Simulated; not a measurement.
# La2O6Fe2, PBE: a self-consistent calculation at fixed positions

Program: an electronic-structure code (development build), plane waves with its own PAW datasets. The cell is a known structure type with other elements put in, then strained and with its atoms displaced. It was generated, and needn't be a real material.

## Input

Lengths are in Å, energies in eV and positions fractional. Keys for the starting density, mixing and convergence are left out.

```yaml
crystal:
  lattice:
    - [2.957524, 1.514584, 4.54572]
    - [-2.628933, 1.607333, 4.308216]
    - [0.244618, -3.229985, 4.465742]
  atoms:
    - { symbol: La, position: [0.719782, 0.749818, 0.715852] }
    - { symbol: La, position: [0.228356, 0.214563, 0.315151] }
    - { symbol: O, position: [0.816974, 0.683163, 0.251893] }
    - { symbol: O, position: [0.250342, 0.82038, 0.683369] }
    - { symbol: O, position: [0.696157, 0.314638, 0.744453] }
    - { symbol: O, position: [0.171348, 0.313467, 0.73618] }
    - { symbol: O, position: [0.758752, 0.163356, 0.292043] }
    - { symbol: O, position: [0.246302, 0.709428, 0.222511] }
    - { symbol: Fe, position: [0.00282, 0.946182, 0.041051] }
    - { symbol: Fe, position: [0.495319, 0.495895, 0.540933] }
kpoints:
  mp_grid: { grid: [4, 4, 4], shift: [0.5, 0.5, 0.5] }
magnetization:
  spin_polarized: false
scf:
  occupations: { method: fermi_dirac }
  lower_state_search: "off"
hamiltonian:
  pseudopotentials: { kind: paw }
  xc: pbe
basis:
  ecutwfc: 420
```

## Result

- Free energy: -24870.9111 eV per cell, -2487.0911 eV per atom (its zero depends on the PAW datasets)
- Energy extrapolated to zero smearing: -24870.7286 eV per cell
- Valence electrons: 90
- k-points at the start of the run: 32
- Spin: not polarised

Electrons near each atom are the smooth valence density's integral over a sphere (radii in Å: La 1.40, O 0.95, Fe 1.40). The spheres may overlap, only waves up to 11 Å⁻¹ are summed, and the values aren't ionic charges.

| Atom | Electrons |
|---|---|
| La 1 | 8.32 |
| La 2 | 8.34 |
| O 3 | 5.76 |
| O 4 | 5.81 |
| O 5 | 5.80 |
| O 6 | 5.64 |
| O 7 | 5.73 |
| O 8 | 5.71 |
| Fe 9 | 17.47 |
| Fe 10 | 17.02 |

Long-wave Fourier components of the smooth valence density, as its integral over the cell times exp(-iG·r), in electrons:

| h k l | d, Å | Re | Im |
|---|---|---|---|
| 1 0 0 | 4.567 | 3.03 | -0.86 |
| 0 0 1 | 4.525 | -7.54 | 0.17 |
| 0 1 0 | 4.467 | -2.03 | 4.69 |
| 1 1 1 | 4.427 | 8.09 | 4.72 |
| 1 0 1 | 4.097 | 22.5 | -9.03 |
| 1 1 0 | 3.858 | 22.6 | 2.35 |
| 0 1 1 | 3.748 | 22.7 | -2.62 |
| 0 1 -1 | 2.809 | 15.7 | 12.1 |
| 2 1 1 | 2.809 | 21.5 | -2.65 |
| 1 -1 0 | 2.784 | 18.9 | -4.58 |
| 1 1 2 | 2.747 | 18.6 | -9.37 |
| 1 0 -1 | 2.732 | 19.5 | 8.79 |
| 1 2 1 | 2.647 | 18.6 | 3.21 |
| 2 0 1 | 2.453 | 12.6 | 1.12 |

This state isn't known to be the ground state.
